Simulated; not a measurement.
# GeRbI3, PBE: a self-consistent calculation at fixed positions

Program: an electronic-structure code (development build), plane waves with its own PAW datasets. The cell is strained, with displaced atoms. It was generated, and needn't be a real material.

## Input

Lengths are in Å, energies in eV and positions fractional. Keys for the starting density, mixing and convergence are left out.

```yaml
crystal:
  lattice:
    - [5.9339, 0.167561, 0.000766]
    - [0.167561, 6.083942, 0.025646]
    - [0.000766, 0.025646, 6.489631]
  atoms:
    - { symbol: Ge, position: [0.024642, 0.990134, 0.02405] }
    - { symbol: Rb, position: [0.497635, 0.502865, 0.482183] }
    - { symbol: I, position: [0.485686, 0.998624, 0.99353] }
    - { symbol: I, position: [0.969722, 0.498584, 0.023111] }
    - { symbol: I, position: [0.028689, 0.039976, 0.499665] }
kpoints:
  mp_grid: { grid: [3, 3, 3], shift: [0.5, 0.0, 0.5] }
magnetization:
  spin_polarized: false
scf:
  occupations: { method: fermi_dirac }
  lower_state_search: "off"
hamiltonian:
  pseudopotentials: { kind: paw }
  xc: pbe
basis:
  ecutwfc: 420
```

## Result

- Free energy: -30104.8046 eV per cell, -6020.9609 eV per atom (its zero depends on the PAW datasets)
- Energy extrapolated to zero smearing: -30104.8045 eV per cell
- Valence electrons: 74
- k-points at the start of the run: 14
- Spin: not polarised

Electrons near each atom are the smooth valence density's integral over a sphere (radii in Å: Ge 1.40, Rb 1.40, I 1.40). The spheres may overlap, only waves up to 11 Å⁻¹ are summed, and the values aren't ionic charges.

| Atom | Electrons |
|---|---|
| Ge 1 | 12.39 |
| Rb 2 | 7.41 |
| I 3 | 15.10 |
| I 4 | 15.07 |
| I 5 | 15.06 |

Long-wave Fourier components of the smooth valence density, as the integral over the cell of the density times exp(-iG·r), in electrons:

| h k l | d, Å | Re | Im |
|---|---|---|---|
| 0 0 1 | 6.489 | 20.0 | -4.30 |
| 0 1 0 | 6.077 | 19.6 | -2.80 |
| 1 0 0 | 5.927 | 19.4 | -3.18 |
| 0 1 1 | 4.454 | 4.48 | 5.26 |
| 0 1 -1 | 4.418 | 4.31 | 2.49 |
| 1 0 -1 | 4.377 | 3.51 | 5.40 |
| 1 0 1 | 4.376 | 3.78 | -1.45 |
| 1 1 0 | 4.366 | 3.14 | -10.4 |
| 1 -1 0 | 4.130 | 3.96 | -4.62 |
| 1 1 1 | 3.632 | -28.9 | -0.48 |
| 1 1 -1 | 3.613 | -27.8 | 1.48 |
| 1 -1 -1 | 3.493 | -28.2 | -5.18 |
| 1 -1 1 | 3.475 | -29.2 | -7.04 |
| 0 0 2 | 3.245 | 45.8 | -4.09 |

This state isn't known to be the ground state.
